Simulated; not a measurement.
# GeFe2Na3O6, PBEsol with spin-orbit coupling: a self-consistent calculation at fixed positions

Program: an electronic-structure code (development build), plane waves with its own PAW datasets. The cell is a known structure type with other elements put in, at an estimated volume. It was generated, and needn't be a real material.

## Input

Lengths are in Å, energies in eV and positions fractional. Keys for the starting density, mixing and convergence are left out.

```yaml
crystal:
  lattice:
    - [2.660864, 4.604745, 0.0]
    - [2.660864, -4.604745, 0.0]
    - [1.779327, 0.0, -5.367608]
  atoms:
    - { symbol: Ge, position: [0.0, 0.0, 0.0] }
    - { symbol: Fe, position: [0.6675, 0.3325, 0.0] }
    - { symbol: Fe, position: [0.3325, 0.6675, 0.0] }
    - { symbol: Na, position: [0.5, 0.5, 0.5] }
    - { symbol: Na, position: [0.8315, 0.1685, 0.5] }
    - { symbol: Na, position: [0.1685, 0.8315, 0.5] }
    - { symbol: O, position: [0.6185, 0.9303, 0.2103] }
    - { symbol: O, position: [0.0697, 0.3815, 0.7897] }
    - { symbol: O, position: [0.3815, 0.0697, 0.7897] }
    - { symbol: O, position: [0.9303, 0.6185, 0.2103] }
    - { symbol: O, position: [0.7499, 0.7499, 0.8031] }
    - { symbol: O, position: [0.2501, 0.2501, 0.1969] }
kpoints:
  mp_grid: { grid: [4, 4, 4], shift: [0.5, 0.5, 0.0] }
magnetization:
  noncollinear: true
  spin_orbit: true
scf:
  occupations: { method: gaussian, width: 0.1008 }
hamiltonian:
  pseudopotentials: { kind: paw_fr }
  xc: pbesol
basis:
  ecutwfc: 420
```

## Result

- Free energy: -20945.2937 eV per cell, -1745.4411 eV per atom (its zero depends on the PAW datasets)
- Energy extrapolated to zero smearing: -20945.2522 eV per cell
- Valence electrons: 109
- k-points at the start of the run: 22
- Spin: spinor wavefunctions, with every site's spin moment under 0.01 μB

Electrons near each atom are the smooth valence density's integral over a sphere (radii in Å: Ge 1.40, Fe 1.40, Na 1.40, O 0.95). The spheres may overlap, only waves up to 11 Å⁻¹ are summed, and the values aren't ionic charges.

| Atom | Electrons |
|---|---|
| Ge 1 | 13.70 |
| Fe 2 | 15.65 |
| Fe 3 | 15.65 |
| Na 4 | 8.52 |
| Na 5 | 8.49 |
| Na 6 | 8.49 |
| O 7 | 5.61 |
| O 8 | 5.61 |
| O 9 | 5.61 |
| O 10 | 5.61 |
| O 11 | 5.62 |
| O 12 | 5.62 |

Long-wave Fourier components of the smooth valence density, as its integral over the cell times exp(-iG·r), in electrons:

| h k l | d, Å | Re | Im |
|---|---|---|---|
| 0 0 1 | 5.368 | 25.5 | 0.00 |
| 1 -1 0 | 4.605 | -0.07 | 0.00 |
| 0 1 0 | 4.429 | -0.35 | 0.00 |
| 1 0 0 | 4.429 | -0.35 | 0.00 |
| 0 1 1 | 4.001 | -0.11 | 0.00 |
| 1 0 1 | 4.001 | -0.11 | 0.00 |
| 1 -1 1 | 3.495 | -0.58 | 0.00 |
| 1 -1 -1 | 3.495 | -0.58 | 0.00 |
| 0 1 -1 | 3.030 | -2.36 | 0.00 |
| 1 0 -1 | 3.030 | -2.36 | 0.00 |
| 0 0 2 | 2.684 | 28.1 | 0.00 |
| 0 1 2 | 2.641 | -3.65 | 0.00 |
| 1 0 2 | 2.641 | -3.65 | 0.00 |
| 1 1 1 | 2.626 | 9.23 | 0.00 |

A later search on this cell and these settings reached a state 149 meV per atom lower, so the state above isn't the ground state.
